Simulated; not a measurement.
# Sb2Na5Y, r2SCAN: a self-consistent calculation at fixed positions

Program: an electronic-structure code (development build), plane waves with its own PAW datasets. The cell is a crystal's, with a point defect. It was generated, and needn't be a real material.

## Input

Lengths are in Å, energies in eV and positions fractional. Keys for the starting density, mixing and convergence are left out.

```yaml
crystal:
  lattice:
    - [5.442188, -0.091363, 0.0055]
    - [-2.800217, 4.677454, 0.011285]
    - [0.009754, 0.028739, 9.739147]
  atoms:
    - { symbol: Sb, position: [0.324488, 0.654519, 0.263554] }
    - { symbol: Sb, position: [0.634855, 0.297824, 0.763694] }
    - { symbol: Na, position: [0.982935, 0.993381, 0.254106] }
    - { symbol: Na, position: [0.075772, 0.050557, 0.749328] }
    - { symbol: "Y", position: [0.319588, 0.608941, 0.590575] }
    - { symbol: Na, position: [0.641419, 0.324466, 0.091396] }
    - { symbol: Na, position: [0.338806, 0.65923, 0.921679] }
    - { symbol: Na, position: [0.701987, 0.313114, 0.441611] }
kpoints:
  mp_grid: { grid: [4, 4, 2], shift: [0.0, 0.5, 0.0] }
magnetization:
  spin_polarized: false
scf:
  occupations: { method: gaussian, width: 0.1708 }
  lower_state_search: "off"
hamiltonian:
  pseudopotentials: { kind: paw }
  xc: r2scan
basis:
  ecutwfc: 500
```

## Result

- Free energy: -24303.6712 eV per cell, -3037.9589 eV per atom (its zero depends on the PAW datasets)
- Energy extrapolated to zero smearing: -24303.6558 eV per cell
- Valence electrons: 86
- k-points at the start of the run: 16
- Spin: not polarised

Electrons near each atom are the smooth valence density's integral over a sphere (radii in Å: Sb 1.40, Na 1.40, Y 1.40). The spheres may overlap, only waves up to 11 Å⁻¹ are summed, and the values aren't ionic charges.

| Atom | Electrons |
|---|---|
| Sb 1 | 13.14 |
| Sb 2 | 13.14 |
| Na 3 | 8.27 |
| Na 4 | 8.41 |
| Y 5 | 8.73 |
| Na 6 | 8.20 |
| Na 7 | 8.25 |
| Na 8 | 8.25 |

Long-wave Fourier components of the smooth valence density, as its integral over the cell times exp(-iG·r), in electrons:

| h k l | d, Å | Re | Im |
|---|---|---|---|
| 0 0 1 | 9.739 | -2.01 | 1.67 |
| 0 0 2 | 4.870 | -22.9 | 1.94 |
| 1 -1 0 | 4.761 | -10.9 | 2.05 |
| 0 1 0 | 4.630 | -11.6 | -6.26 |
| 1 0 0 | 4.622 | -13.0 | -4.52 |
| 1 -1 -1 | 4.279 | -8.00 | -3.61 |
| 1 -1 1 | 4.275 | 10.0 | -2.06 |
| 0 1 1 | 4.191 | 12.0 | 1.55 |
| 1 0 1 | 4.184 | -5.58 | -3.71 |
| 0 1 -1 | 4.172 | -10.5 | 0.21 |
| 1 0 -1 | 4.168 | -1.31 | 2.82 |
| 1 -1 -2 | 3.406 | -8.56 | 3.97 |
| 1 -1 2 | 3.402 | -14.4 | -3.23 |
| 0 1 2 | 3.365 | -15.1 | 1.48 |

This state isn't known to be the ground state.
